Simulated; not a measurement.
# Ca2SrRu2, PBE: a self-consistent calculation at fixed positions

Program: an electronic-structure code (development build), plane waves with its own PAW datasets. The cell is a known structure type with other elements put in, then strained and with its atoms displaced. It was generated, and needn't be a real material.

## Input

Lengths are in Å, energies in eV and positions fractional. Keys for the starting density, mixing and convergence are left out.

```yaml
crystal:
  lattice:
    - [0.19402, 4.20755, -0.063367]
    - [4.344977, 0.19402, 0.100821]
    - [2.130317, 2.288263, -5.926596]
  atoms:
    - { symbol: Ca, position: [0.368859, 0.379071, 0.24029] }
    - { symbol: Ca, position: [0.638586, 0.637789, 0.736603] }
    - { symbol: Sr, position: [0.00196, 0.99639, 0.008348] }
    - { symbol: Ru, position: [0.73846, 0.250832, 0.51131] }
    - { symbol: Ru, position: [0.246849, 0.766258, 0.51209] }
kpoints:
  mp_grid: { grid: [5, 4, 3], shift: [0.0, 0.0, 0.5] }
magnetization:
  spin_polarized: false
scf:
  occupations: { method: fermi_dirac }
  lower_state_search: "off"
hamiltonian:
  pseudopotentials: { kind: paw }
  xc: pbe
basis:
  ecutwfc: 420
```

## Result

- Free energy: -18930.7064 eV per cell, -3786.1413 eV per atom (its zero depends on the PAW datasets)
- Energy extrapolated to zero smearing: -18930.6083 eV per cell
- Valence electrons: 62
- k-points at the start of the run: 31
- Spin: not polarised

Electrons near each atom are the smooth valence density's integral over a sphere (radii in Å: Ca 1.40, Sr 1.40, Ru 1.40). The spheres may overlap, only waves up to 11 Å⁻¹ are summed, and the values aren't ionic charges.

| Atom | Electrons |
|---|---|
| Ca 1 | 8.94 |
| Ca 2 | 9.19 |
| Sr 3 | 8.12 |
| Ru 4 | 15.14 |
| Ru 5 | 15.16 |

Long-wave Fourier components of the smooth valence density, as its integral over the cell times exp(-iG·r), in electrons:

| h k l | d, Å | Re | Im |
|---|---|---|---|
| 0 0 1 | 5.938 | -20.5 | 1.66 |
| 0 1 0 | 4.131 | -2.22 | 0.62 |
| 0 1 1 | 4.004 | -5.03 | -0.24 |
| 1 0 1 | 3.995 | -3.46 | -0.94 |
| 1 0 0 | 3.914 | -3.64 | 0.13 |
| 1 1 1 | 3.160 | -3.57 | 1.39 |
| 0 1 -1 | 2.994 | 11.9 | -0.69 |
| 0 0 2 | 2.969 | 12.1 | -4.86 |
| 1 0 2 | 2.927 | 11.3 | 0.44 |
| 1 -1 0 | 2.882 | -3.30 | -1.69 |
| 0 1 2 | 2.853 | 12.9 | 0.15 |
| 1 0 -1 | 2.832 | 12.8 | -0.55 |
| 1 1 0 | 2.802 | 21.3 | -0.04 |
| 1 1 2 | 2.777 | 22.5 | -3.09 |

This state isn't known to be the ground state.
